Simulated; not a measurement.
# Br6Rh2, a composed functional: a self-consistent calculation at fixed positions

Program: an electronic-structure code (development build), plane waves with its own PAW datasets. The cell is a crystal's, with a point defect. It was generated, and needn't be a real material.

## Input

Lengths are in Å, energies in eV and positions fractional. Keys for the starting density, mixing and convergence are left out.

```yaml
crystal:
  lattice:
    - [6.073676, -0.082095, 0.123736]
    - [3.108379, -5.270903, -0.098297]
    - [1.841719, -0.201687, -6.004313]
  atoms:
    - { symbol: Br, position: [0.426414, 0.646666, 0.202786] }
    - { symbol: Br, position: [0.939109, 0.657874, 0.753117] }
    - { symbol: Rh, position: [0.575742, 0.367877, 0.770791] }
    - { symbol: Br, position: [0.057708, 0.362271, 0.234204] }
    - { symbol: Br, position: [0.157018, 0.699308, 0.010047] }
    - { symbol: Rh, position: [0.818605, 0.337728, 0.025309] }
    - { symbol: Br, position: [0.241745, 0.002913, 0.786259] }
    - { symbol: Br, position: [0.794892, 0.969744, 0.203964] }
kpoints:
  mp_grid: { grid: [4, 4, 3], shift: [0.0, 0.5, 0.5] }
magnetization:
  spin_polarized: false
scf:
  occupations: { method: fermi_dirac }
  lower_state_search: "off"
hamiltonian:
  pseudopotentials: { kind: paw }
  xc: { exchange: { slater: 0.54, rpbe: 0.46 }, correlation: pbe }
basis:
  ecutwfc: 420
```

## Result

- Free energy: -28913.9345 eV per cell, -3614.2418 eV per atom (its zero depends on the PAW datasets)
- Energy extrapolated to zero smearing: -28913.8430 eV per cell
- Valence electrons: 76
- k-points at the start of the run: 24
- Spin: not polarised

Electrons near each atom are the smooth valence density's integral over a sphere (radii in Å: Br 1.40, Rh 1.40). The spheres may overlap, only waves up to 11 Å⁻¹ are summed, and the values aren't ionic charges.

| Atom | Electrons |
|---|---|
| Br 1 | 6.48 |
| Br 2 | 6.09 |
| Rh 3 | 16.04 |
| Br 4 | 6.27 |
| Br 5 | 6.97 |
| Rh 6 | 16.75 |
| Br 7 | 6.16 |
| Br 8 | 6.44 |

Long-wave Fourier components of the smooth valence density, as the integral over the cell of the density times exp(-iG·r), in electrons:

| h k l | d, Å | Re | Im |
|---|---|---|---|
| 0 0 1 | 6.032 | 27.3 | 7.04 |
| 0 1 0 | 5.221 | -17.9 | -12.8 |
| 1 1 0 | 5.119 | 20.8 | -4.88 |
| 1 0 0 | 5.080 | 2.53 | 13.0 |
| 1 1 1 | 4.553 | 8.71 | -0.13 |
| 1 0 1 | 4.357 | 4.86 | -1.34 |
| 0 1 1 | 4.071 | -2.89 | -12.1 |
| 0 1 -1 | 3.835 | -12.9 | -2.85 |
| 1 0 -1 | 3.540 | 6.32 | 17.6 |
| 1 1 -1 | 3.470 | 14.7 | -13.8 |
| 0 0 2 | 3.016 | -10.3 | -3.05 |
| 1 2 0 | 3.002 | -17.6 | -6.76 |
| 1 -1 0 | 2.979 | -9.71 | -9.89 |
| 1 1 2 | 2.971 | -2.05 | -9.37 |

This state isn't known to be the ground state.
